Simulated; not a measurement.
# Ti2, HSE06: a self-consistent calculation at fixed positions

Program: an electronic-structure code (development build), plane waves with its own PAW datasets. The cell is a known structure type with other elements put in, at an estimated volume. It was generated, and needn't be a real material.

## Input

Lengths are in Å, energies in eV and positions fractional. Keys for the starting density, mixing and convergence are left out.

```yaml
crystal:
  lattice:
    - [1.324353, 2.293842, 0.0]
    - [-1.324353, 2.293842, 0.0]
    - [0.0, 0.0, 4.916824]
  atoms:
    - { symbol: Ti, position: [0.33333, 0.33334, 0.25], spin: 1.0 }
    - { symbol: Ti, position: [0.66666, 0.66667, 0.75], spin: 1.0 }
kpoints:
  mp_grid: { grid: [8, 8, 4], shift: [0, 0, 0] }
magnetization:
  spin_polarized: true
scf:
  occupations: { method: fermi_dirac, width: 0.0282 }
hamiltonian:
  pseudopotentials: { kind: paw }
  xc: hse06
basis:
  ecutwfc: 420
```

## Result

- Free energy: -4997.3679 eV per cell, -2498.6839 eV per atom (its zero depends on the PAW datasets)
- Energy extrapolated to zero smearing: -4997.3671 eV per cell
- Valence electrons: 24
- k-points at the start of the run: 30
- Spin: collinear
- Total spin moment of the cell: about 0.1 μB

Electrons near each atom are the smooth valence density's integral over a sphere (radii in Å: Ti 1.40). The spheres may overlap, only waves up to 11 Å⁻¹ are summed, and the values aren't ionic charges. The spin moments are the program's own, from other spheres that don't overlap.

| Atom | Electrons | Spin moment, μB |
|---|---|---|
| Ti 1 | 11.25 | 0.03 |
| Ti 2 | 11.25 | 0.03 |

Long-wave Fourier components of the smooth valence density, as its integral over the cell times exp(-iG·r), in electrons:

| h k l | d, Å | Re | Im |
|---|---|---|---|
| 0 0 2 | 2.458 | -12.1 | 0.00 |
| 1 1 0 | 2.294 | -5.65 | 0.00 |
| 0 1 0 | 2.294 | -5.65 | 0.00 |
| 1 0 0 | 2.294 | -5.65 | 0.00 |
| 0 1 1 | 2.079 | -8.60 | 0.00 |
| 0 1 -1 | 2.079 | 8.60 | 0.00 |
| 1 0 1 | 2.079 | -8.60 | 0.00 |
| 1 0 -1 | 2.079 | 8.60 | 0.00 |
| 1 1 1 | 2.079 | 8.60 | 0.00 |
| 1 1 -1 | 2.079 | -8.60 | 0.00 |
| 1 1 2 | 1.677 | 3.81 | 0.00 |
| 1 1 -2 | 1.677 | 3.81 | 0.00 |
| 0 1 2 | 1.677 | 3.81 | 0.00 |
| 0 1 -2 | 1.677 | 3.81 | 0.00 |

This state isn't known to be the ground state.
